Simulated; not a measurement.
# F6KBi2Mo, a composed functional: a self-consistent calculation at fixed positions

Program: an electronic-structure code (development build), plane waves with its own PAW datasets. The cell is a known structure type with other elements put in, at an estimated volume. It was generated, and needn't be a real material.

## Input

Lengths are in Å, energies in eV and positions fractional. Keys for the starting density, mixing and convergence are left out.

```yaml
crystal:
  lattice:
    - [0.0, 4.536274, 4.536274]
    - [4.536274, 0.0, 4.536274]
    - [4.536274, 4.536274, 0.0]
  atoms:
    - { symbol: F, position: [0.773, 0.227, 0.227] }
    - { symbol: F, position: [0.227, 0.773, 0.227] }
    - { symbol: F, position: [0.227, 0.773, 0.773] }
    - { symbol: F, position: [0.773, 0.227, 0.773] }
    - { symbol: F, position: [0.227, 0.227, 0.773] }
    - { symbol: F, position: [0.773, 0.773, 0.227] }
    - { symbol: K, position: [0.5, 0.5, 0.5] }
    - { symbol: Bi, position: [0.25, 0.25, 0.25] }
    - { symbol: Bi, position: [0.75, 0.75, 0.75] }
    - { symbol: Mo, position: [0.0, 0.0, 0.0] }
kpoints:
  mp_grid: { grid: [4, 4, 4], shift: [0.0, 0.0, 0.0] }
magnetization:
  spin_polarized: false
scf:
  occupations: { method: gaussian, width: 0.1358 }
  lower_state_search: "off"
hamiltonian:
  pseudopotentials: { kind: paw }
  xc:
    exchange: { pbe: { weight: 1.0, kappa: 1.078, mu: 0.2674 } }
    correlation: { pbe: { weight: 1.0, beta: 0.0377 } }
basis:
  ecutwfc: 420
```

## Result

- Free energy: -36486.6140 eV per cell, -3648.6614 eV per atom (its zero depends on the PAW datasets)
- Energy extrapolated to zero smearing: -36486.5372 eV per cell
- Valence electrons: 95
- k-points at the start of the run: 8
- Spin: not polarised

Electrons near each atom are the smooth valence density's integral over a sphere (radii in Å: F 0.96, K 1.40, Bi 1.40, Mo 1.40). The spheres may overlap, only waves up to 11 Å⁻¹ are summed, and the values aren't ionic charges.

| Atom | Electrons |
|---|---|
| F 1 | 6.68 |
| F 2 | 6.68 |
| F 3 | 6.68 |
| F 4 | 6.68 |
| F 5 | 6.68 |
| F 6 | 6.68 |
| K 7 | 7.95 |
| Bi 8 | 12.56 |
| Bi 9 | 12.56 |
| Mo 10 | 12.62 |

Long-wave Fourier components of the smooth valence density, as its integral over the cell times exp(-iG·r), in electrons:

| h k l | d, Å | Re | Im |
|---|---|---|---|
| 0 0 1 | 5.238 | 9.41 | 0.00 |
| 0 1 0 | 5.238 | 9.41 | 0.00 |
| 1 0 0 | 5.238 | 9.41 | 0.00 |
| 1 1 1 | 5.238 | 9.41 | 0.00 |
| 0 1 1 | 4.536 | 8.46 | 0.00 |
| 1 0 1 | 4.536 | 8.46 | 0.00 |
| 1 1 0 | 4.536 | 8.46 | 0.00 |
| 1 2 1 | 3.208 | 19.8 | 0.00 |
| 2 1 1 | 3.208 | 19.8 | 0.00 |
| 0 1 -1 | 3.208 | 19.8 | 0.00 |
| 1 0 -1 | 3.208 | 19.8 | 0.00 |
| 1 1 2 | 3.208 | 19.8 | 0.00 |
| 1 -1 0 | 3.208 | 19.8 | 0.00 |
| 0 1 2 | 2.736 | 0.88 | 0.00 |

This state isn't known to be the ground state.
